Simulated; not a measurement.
# GeAs, a composed functional: a self-consistent calculation at fixed positions

Program: an electronic-structure code (development build), plane waves with its own PAW datasets. The cell is a known structure type with other elements put in, then strained and with its atoms displaced. It was generated, and needn't be a real material.

## Input

Lengths are in Å, energies in eV and positions fractional. Keys for the starting density, mixing and convergence are left out.

```yaml
crystal:
  lattice:
    - [3.307876, 0.023429, 0.004041]
    - [-1.633648, 2.906887, -0.004325]
    - [0.004001, -0.002635, 3.328424]
  atoms:
    - { symbol: Ge, position: [0.026316, 0.986523, 0.064088] }
    - { symbol: As, position: [0.378562, 0.658122, 0.529648] }
kpoints:
  mp_grid: { grid: [4, 4, 4], shift: [0, 0, 0] }
magnetization:
  spin_polarized: false
scf:
  occupations: { method: fermi_dirac }
hamiltonian:
  pseudopotentials: { kind: paw }
  xc: { exchange: pbe, correlation: pbe, exx: { coeff: 0.431 } }
basis:
  ecutwfc: 420
```

## Result

The hybrid ran on the mesh above. Its free energy and density were then corrected to a 6×6×5 mesh, by adding the change that a PBE run showed between the two meshes.

- Free energy: -9153.2281 eV per cell, -4576.6141 eV per atom (its zero depends on the PAW datasets)
- Valence electrons: 29
- k-points at the start of the run: 36
- Spin: not polarised

Electrons near each atom are the smooth valence density's integral over a sphere (radii in Å: Ge 1.40, As 1.40). The spheres may overlap, only waves up to 11 Å⁻¹ are summed, and the values aren't ionic charges.

| Atom | Electrons |
|---|---|
| Ge 1 | 13.16 |
| As 2 | 14.42 |

Long-wave Fourier components of the smooth valence density, as its integral over the cell times exp(-iG·r), in electrons:

| h k l | d, Å | Re | Im |
|---|---|---|---|
| 0 0 1 | 3.328 | -1.17 | -2.02 |
| 0 1 0 | 2.918 | 4.09 | 9.11 |
| 1 0 0 | 2.895 | 2.23 | -8.38 |
| 1 -1 0 | 2.861 | 7.33 | 7.28 |
| 0 1 -1 | 2.196 | 12.3 | -1.97 |
| 0 1 1 | 2.193 | 10.4 | -9.66 |
| 1 0 1 | 2.186 | 13.1 | 0.05 |
| 1 0 -1 | 2.183 | 12.1 | 8.15 |
| 1 -1 1 | 2.172 | 6.16 | -12.4 |
| 1 -1 -1 | 2.166 | 10.4 | -5.98 |
| 1 1 0 | 1.687 | 12.0 | -1.86 |
| 1 -2 0 | 1.667 | 11.3 | -4.27 |
| 0 0 2 | 1.664 | 9.54 | -6.51 |
| 2 -1 0 | 1.654 | 10.3 | -5.84 |

This state isn't known to be the ground state.
